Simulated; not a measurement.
# B2Pr2Pd6, r2SCAN: a self-consistent calculation at fixed positions

Program: an electronic-structure code (development build), plane waves with its own PAW datasets. The cell is strained, with displaced atoms. It was generated, and needn't be a real material.

## Input

Lengths are in Å, energies in eV and positions fractional. Keys for the starting density, mixing and convergence are left out.

```yaml
crystal:
  lattice:
    - [8.464954, -0.120089, 0.021094]
    - [-0.060045, 4.280748, 0.029871]
    - [0.010547, 0.029871, 4.272495]
  atoms:
    - { symbol: B, position: [0.26998, 0.494457, 0.491678] }
    - { symbol: B, position: [0.7534, 0.523303, 0.50188] }
    - { symbol: Pr, position: [0.006805, 0.0232, 0.025561] }
    - { symbol: Pr, position: [0.495724, 0.002737, 0.047476] }
    - { symbol: Pd, position: [0.00406, 0.51305, 0.49231] }
    - { symbol: Pd, position: [0.491373, 0.544287, 0.463739] }
    - { symbol: Pd, position: [0.259058, 0.994802, 0.494479] }
    - { symbol: Pd, position: [0.715506, 0.996488, 0.506986] }
    - { symbol: Pd, position: [0.260021, 0.495183, 0.026927] }
    - { symbol: Pd, position: [0.767633, 0.534987, 0.012216] }
kpoints:
  mp_grid: { grid: [2, 4, 4], shift: [0.5, 0.5, 0.5] }
magnetization:
  spin_polarized: false
scf:
  occupations: { method: fermi_dirac }
  lower_state_search: standard
hamiltonian:
  pseudopotentials: { kind: paw }
  xc: r2scan
basis:
  ecutwfc: 500
```

## Result

- Free energy: -56126.3597 eV per cell, -5612.6360 eV per atom (its zero depends on the PAW datasets)
- Energy extrapolated to zero smearing: -56125.9814 eV per cell
- Valence electrons: 140
- k-points at the start of the run: 16
- Spin: not polarised

Electrons near each atom are the smooth valence density's integral over a sphere (radii in Å: B 1.15, Pr 1.40, Pd 1.40). The spheres may overlap, only waves up to 11 Å⁻¹ are summed, and the values aren't ionic charges.

| Atom | Electrons |
|---|---|
| B 1 | 3.43 |
| B 2 | 3.11 |
| Pr 3 | 10.46 |
| Pr 4 | 10.61 |
| Pd 5 | 17.53 |
| Pd 6 | 17.85 |
| Pd 7 | 17.64 |
| Pd 8 | 17.60 |
| Pd 9 | 17.67 |
| Pd 10 | 17.57 |

Long-wave Fourier components of the smooth valence density, as its integral over the cell times exp(-iG·r), in electrons:

| h k l | d, Å | Re | Im |
|---|---|---|---|
| 1 0 0 | 8.462 | -4.08 | -2.56 |
| 0 1 0 | 4.279 | -15.5 | 7.53 |
| 0 0 1 | 4.272 | -16.7 | -11.2 |
| 2 0 0 | 4.231 | -14.6 | 1.73 |
| 1 -1 0 | 3.863 | -1.40 | 3.96 |
| 1 0 1 | 3.822 | 1.69 | 4.34 |
| 1 0 -1 | 3.806 | 7.15 | -2.42 |
| 1 1 0 | 3.776 | -8.15 | -2.66 |
| 2 -1 0 | 3.052 | -7.71 | -9.29 |
| 0 1 1 | 3.045 | -9.43 | -0.04 |
| 2 0 1 | 3.014 | -9.08 | 3.43 |
| 0 1 -1 | 3.002 | -11.0 | -7.13 |
| 2 0 -1 | 2.998 | -11.1 | 9.27 |
| 2 1 0 | 2.967 | -9.43 | -8.38 |

This state isn't known to be the ground state.
